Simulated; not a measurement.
# Yb2Si2O6, a composed functional: a self-consistent calculation at fixed positions

Program: an electronic-structure code (development build), plane waves with its own PAW datasets. The cell is a known structure type with other elements put in, at an estimated volume. It was generated, and needn't be a real material.

## Input

Lengths are in Å, energies in eV and positions fractional. Keys for the starting density, mixing and convergence are left out.

```yaml
crystal:
  lattice:
    - [2.569264, 4.450095, 0.0]
    - [-2.569264, 4.450095, 0.0]
    - [0.0, -2.96673, 5.675249]
  atoms:
    - { symbol: Yb, position: [0.0, 0.0, 0.0] }
    - { symbol: Yb, position: [0.5, 0.5, 0.5] }
    - { symbol: Si, position: [0.25, 0.25, 0.75] }
    - { symbol: Si, position: [0.75, 0.75, 0.25] }
    - { symbol: O, position: [0.5301, 0.25, 0.75] }
    - { symbol: O, position: [0.9699, 0.5301, 0.75] }
    - { symbol: O, position: [0.25, 0.9699, 0.75] }
    - { symbol: O, position: [0.4699, 0.75, 0.25] }
    - { symbol: O, position: [0.0301, 0.4699, 0.25] }
    - { symbol: O, position: [0.75, 0.0301, 0.25] }
kpoints:
  mp_grid: { grid: [4, 4, 3], shift: [0.0, 0.0, 0.5] }
magnetization:
  spin_polarized: false
scf:
  occupations: { method: cold, width: 0.0205 }
  lower_state_search: "off"
hamiltonian:
  pseudopotentials: { kind: paw }
  xc: { exchange: rpw86, correlation: lyp }
basis:
  ecutwfc: 420
```

## Result

- Free energy: -32457.0239 eV per cell, -3245.7024 eV per atom (its zero depends on the PAW datasets)
- Energy extrapolated to zero smearing: -32457.0274 eV per cell
- Valence electrons: 92
- k-points at the start of the run: 17
- Spin: not polarised

Electrons near each atom are the smooth valence density's integral over a sphere (radii in Å: Yb 1.40, Si 1.40, O 0.95). The spheres may overlap, only waves up to 11 Å⁻¹ are summed, and the values aren't ionic charges.

| Atom | Electrons |
|---|---|
| Yb 1 | 22.20 |
| Yb 2 | 22.20 |
| Si 3 | 9.19 |
| Si 4 | 9.19 |
| O 5 | 6.00 |
| O 6 | 6.00 |
| O 7 | 6.00 |
| O 8 | 6.00 |
| O 9 | 6.00 |
| O 10 | 6.00 |

Long-wave Fourier components of the smooth valence density, as its integral over the cell times exp(-iG·r), in electrons:

| h k l | d, Å | Re | Im |
|---|---|---|---|
| 0 1 -1 | 3.944 | 27.8 | 0.00 |
| 1 0 -1 | 3.944 | 27.8 | 0.00 |
| 1 1 0 | 3.944 | 27.8 | 0.00 |
| 0 1 1 | 3.076 | 41.5 | 0.00 |
| 1 0 1 | 3.076 | 41.5 | 0.00 |
| 1 1 -2 | 3.076 | 41.5 | 0.00 |
| 0 0 2 | 2.838 | 3.43 | 0.00 |
| 1 -1 0 | 2.569 | 20.3 | 0.00 |
| 1 2 -1 | 2.569 | 20.3 | 0.00 |
| 2 1 -1 | 2.569 | 20.3 | 0.00 |
| 1 2 0 | 2.341 | 17.6 | 0.00 |
| 1 2 -2 | 2.341 | -17.6 | 0.00 |
| 1 -1 1 | 2.341 | 17.6 | 0.00 |
| 1 -1 -1 | 2.341 | -17.6 | 0.00 |

This state isn't known to be the ground state.
